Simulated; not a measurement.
# V4O7Cl, r2SCAN: a self-consistent calculation at fixed positions

Program: an electronic-structure code (development build), plane waves with its own PAW datasets. The cell is a crystal's, with a point defect. It was generated, and needn't be a real material.

## Input

Lengths are in Å, energies in eV and positions fractional. Keys for the starting density, mixing and convergence are left out.

```yaml
crystal:
  lattice:
    - [0.033015, 3.982219, 0.017819]
    - [6.339864, -1.937335, 0.058286]
    - [1.812495, -0.013845, -6.676636]
  atoms:
    - { symbol: V, position: [0.815743, 0.61057, 0.279388] }
    - { symbol: V, position: [0.184167, 0.395558, 0.717568] }
    - { symbol: O, position: [0.632063, 0.283889, 0.262405] }
    - { symbol: O, position: [0.362078, 0.716464, 0.727265] }
    - { symbol: O, position: [0.845865, 0.729708, 0.017848] }
    - { symbol: O, position: [0.139452, 0.280941, 0.96574] }
    - { symbol: O, position: [0.936794, 0.861131, 0.41139] }
    - { symbol: O, position: [0.078302, 0.133221, 0.60779] }
    - { symbol: O, position: [0.729124, 0.492212, 0.624328] }
    - { symbol: Cl, position: [0.263948, 0.51446, 0.382624] }
    - { symbol: V, position: [0.905689, 0.791038, 0.719047] }
    - { symbol: V, position: [0.122395, 0.209858, 0.292379] }
kpoints:
  mp_grid: { grid: [5, 3, 3], shift: [0.0, 0.5, 0.5] }
magnetization:
  spin_polarized: false
scf:
  occupations: { method: fermi_dirac }
  lower_state_search: "off"
hamiltonian:
  pseudopotentials: { kind: paw }
  xc: r2scan
basis:
  ecutwfc: 500
```

## Result

- Free energy: -16735.3168 eV per cell, -1394.6097 eV per atom (its zero depends on the PAW datasets)
- Energy extrapolated to zero smearing: -16735.0880 eV per cell
- Valence electrons: 101
- k-points at the start of the run: 23
- Spin: not polarised

Electrons near each atom are the smooth valence density's integral over a sphere (radii in Å: V 1.40, O 0.95, Cl 1.28). The spheres may overlap, only waves up to 11 Å⁻¹ are summed, and the values aren't ionic charges.

| Atom | Electrons |
|---|---|
| V 1 | 13.07 |
| V 2 | 13.11 |
| O 3 | 5.64 |
| O 4 | 5.64 |
| O 5 | 5.64 |
| O 6 | 5.66 |
| O 7 | 5.62 |
| O 8 | 5.62 |
| O 9 | 5.65 |
| Cl 10 | 6.77 |
| V 11 | 12.22 |
| V 12 | 12.31 |

Long-wave Fourier components of the smooth valence density, as its integral over the cell times exp(-iG·r), in electrons:

| h k l | d, Å | Re | Im |
|---|---|---|---|
| 0 0 1 | 6.695 | -17.5 | 1.19 |
| 0 1 0 | 6.151 | -20.1 | 0.78 |
| 0 1 1 | 5.234 | -8.07 | 0.06 |
| 0 1 -1 | 4.050 | 11.7 | 0.28 |
| 1 0 0 | 3.809 | 29.4 | -1.00 |
| 1 -1 0 | 3.768 | 30.2 | -1.98 |
| 1 0 1 | 3.414 | 5.52 | 2.79 |
| 1 -1 -1 | 3.410 | 7.16 | 1.16 |
| 0 0 2 | 3.348 | -28.5 | 0.04 |
| 0 1 2 | 3.311 | 12.0 | 1.44 |
| 1 0 -1 | 3.216 | -14.0 | -0.47 |
| 1 -1 1 | 3.170 | -15.5 | 0.88 |
| 0 2 1 | 3.107 | -25.8 | 1.74 |
| 0 2 0 | 3.076 | -21.0 | 0.24 |

This state isn't known to be the ground state.
